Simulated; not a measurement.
# V4Co3Si4, r2SCAN: a self-consistent calculation at fixed positions

Program: an electronic-structure code (development build), plane waves with its own PAW datasets. The cell is a crystal's, with a point defect. It was generated, and needn't be a real material.

## Input

Lengths are in Å, energies in eV and positions fractional. Keys for the starting density, mixing and convergence are left out.

```yaml
crystal:
  lattice:
    - [6.066677, -0.038749, 0.058659]
    - [-0.023407, 3.674584, -0.007175]
    - [0.06755, -0.013679, 6.834975]
  atoms:
    - { symbol: V, position: [0.049505, 0.276435, 0.830345] }
    - { symbol: V, position: [0.441511, 0.748034, 0.346207] }
    - { symbol: V, position: [0.52741, 0.2663, 0.660442] }
    - { symbol: V, position: [0.97187, 0.752439, 0.186321] }
    - { symbol: Co, position: [0.157909, 0.29869, 0.420549] }
    - { symbol: Co, position: [0.341569, 0.715752, 0.949741] }
    - { symbol: Co, position: [0.88372, 0.719823, 0.552665] }
    - { symbol: Si, position: [0.288007, 0.212441, 0.122156] }
    - { symbol: Si, position: [0.272631, 0.744167, 0.610578] }
    - { symbol: Si, position: [0.780317, 0.245993, 0.390471] }
    - { symbol: Si, position: [0.76794, 0.750406, 0.866379] }
kpoints:
  mp_grid: { grid: [3, 5, 3], shift: [0.5, 0.0, 0.0] }
magnetization:
  spin_polarized: false
scf:
  occupations: { method: cold, width: 0.1008 }
  lower_state_search: "off"
hamiltonian:
  pseudopotentials: { kind: paw }
  xc: r2scan
basis:
  ecutwfc: 500
```

## Result

- Free energy: -29620.0461 eV per cell, -2692.7315 eV per atom (its zero depends on the PAW datasets)
- Energy extrapolated to zero smearing: -29620.0466 eV per cell
- Valence electrons: 119
- k-points at the start of the run: 23
- Spin: not polarised

Electrons near each atom are the smooth valence density's integral over a sphere (radii in Å: V 1.40, Co 1.39, Si 1.40). The spheres may overlap, only waves up to 11 Å⁻¹ are summed, and the values aren't ionic charges.

| Atom | Electrons |
|---|---|
| V 1 | 12.17 |
| V 2 | 12.49 |
| V 3 | 12.24 |
| V 4 | 12.17 |
| Co 5 | 17.43 |
| Co 6 | 17.15 |
| Co 7 | 17.31 |
| Si 8 | 4.03 |
| Si 9 | 4.38 |
| Si 10 | 3.93 |
| Si 11 | 3.55 |

Long-wave Fourier components of the smooth valence density, as its integral over the cell times exp(-iG·r), in electrons:

| h k l | d, Å | Re | Im |
|---|---|---|---|
| 0 0 1 | 6.834 | -17.1 | 2.39 |
| 1 0 0 | 6.065 | 11.7 | -19.4 |
| 1 0 1 | 4.581 | -11.3 | -14.2 |
| 1 0 -1 | 4.493 | 0.22 | -5.78 |
| 0 1 0 | 3.674 | -11.9 | 14.1 |
| 0 0 2 | 3.417 | 11.2 | 12.4 |
| 0 1 -1 | 3.241 | -9.13 | 11.9 |
| 0 1 1 | 3.231 | 15.8 | 7.58 |
| 1 -1 0 | 3.160 | 4.83 | 7.49 |
| 1 1 0 | 3.125 | -10.4 | 0.74 |
| 2 0 0 | 3.033 | 15.5 | 15.1 |
| 1 0 2 | 3.002 | 25.3 | -9.22 |
| 1 0 -2 | 2.953 | -21.6 | -4.65 |
| 1 -1 1 | 2.883 | -11.5 | 7.23 |

This state isn't known to be the ground state.
